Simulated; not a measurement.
# Pb2Cl2F2, PBE: a self-consistent calculation at fixed positions

Program: an electronic-structure code (development build), plane waves with its own PAW datasets. The cell is strained, with displaced atoms. It was generated, and needn't be a real material.

## Input

Lengths are in Å, energies in eV and positions fractional. Keys for the starting density, mixing and convergence are left out.

```yaml
crystal:
  lattice:
    - [4.182304, 0.002446, 0.004626]
    - [0.002446, 4.170574, -0.015376]
    - [0.008156, -0.027106, 7.391179]
  atoms:
    - { symbol: Pb, position: [0.939606, 0.503226, 0.163375] }
    - { symbol: Pb, position: [0.483204, 0.03234, 0.811724] }
    - { symbol: Cl, position: [0.021535, 0.529382, 0.647253] }
    - { symbol: Cl, position: [0.469978, 0.978646, 0.339872] }
    - { symbol: F, position: [0.426361, 0.529181, 0.965929] }
    - { symbol: F, position: [0.981046, 0.033861, 0.998605] }
kpoints:
  mp_grid: { grid: [4, 4, 3], shift: [0.0, 0.0, 0.0] }
magnetization:
  spin_polarized: false
scf:
  occupations: { method: fermi_dirac }
  lower_state_search: "off"
hamiltonian:
  pseudopotentials: { kind: paw }
  xc: pbe
basis:
  ecutwfc: 420
```

## Result

- Free energy: -27593.1618 eV per cell, -4598.8603 eV per atom (its zero depends on the PAW datasets)
- Energy extrapolated to zero smearing: -27593.1618 eV per cell
- Valence electrons: 56
- k-points at the start of the run: 26
- Spin: not polarised

Electrons near each atom are the smooth valence density's integral over a sphere (radii in Å: Pb 1.40, Cl 1.28, F 0.96). The spheres may overlap, only waves up to 11 Å⁻¹ are summed, and the values aren't ionic charges.

| Atom | Electrons |
|---|---|
| Pb 1 | 11.75 |
| Pb 2 | 11.76 |
| Cl 3 | 6.17 |
| Cl 4 | 6.16 |
| F 5 | 6.70 |
| F 6 | 6.71 |

Long-wave Fourier components of the smooth valence density, as its integral over the cell times exp(-iG·r), in electrons:

| h k l | d, Å | Re | Im |
|---|---|---|---|
| 0 0 1 | 7.391 | 17.0 | 2.07 |
| 1 0 0 | 4.182 | 0.02 | -1.09 |
| 0 1 0 | 4.170 | -0.19 | -0.32 |
| 0 0 2 | 3.696 | -2.27 | 0.68 |
| 0 1 -1 | 3.644 | -2.35 | -8.60 |
| 1 0 1 | 3.643 | 5.28 | -8.66 |
| 1 0 -1 | 3.636 | -2.67 | 9.13 |
| 0 1 1 | 3.621 | 0.53 | 5.42 |
| 1 1 0 | 2.955 | -10.0 | -0.86 |
| 1 -1 0 | 2.951 | -11.1 | -0.36 |
| 0 1 -2 | 2.776 | -2.56 | -14.1 |
| 1 0 2 | 2.772 | 7.14 | -19.8 |
| 1 0 -2 | 2.766 | -0.50 | 16.1 |
| 0 1 2 | 2.756 | -0.76 | 14.6 |

This state isn't known to be the ground state.
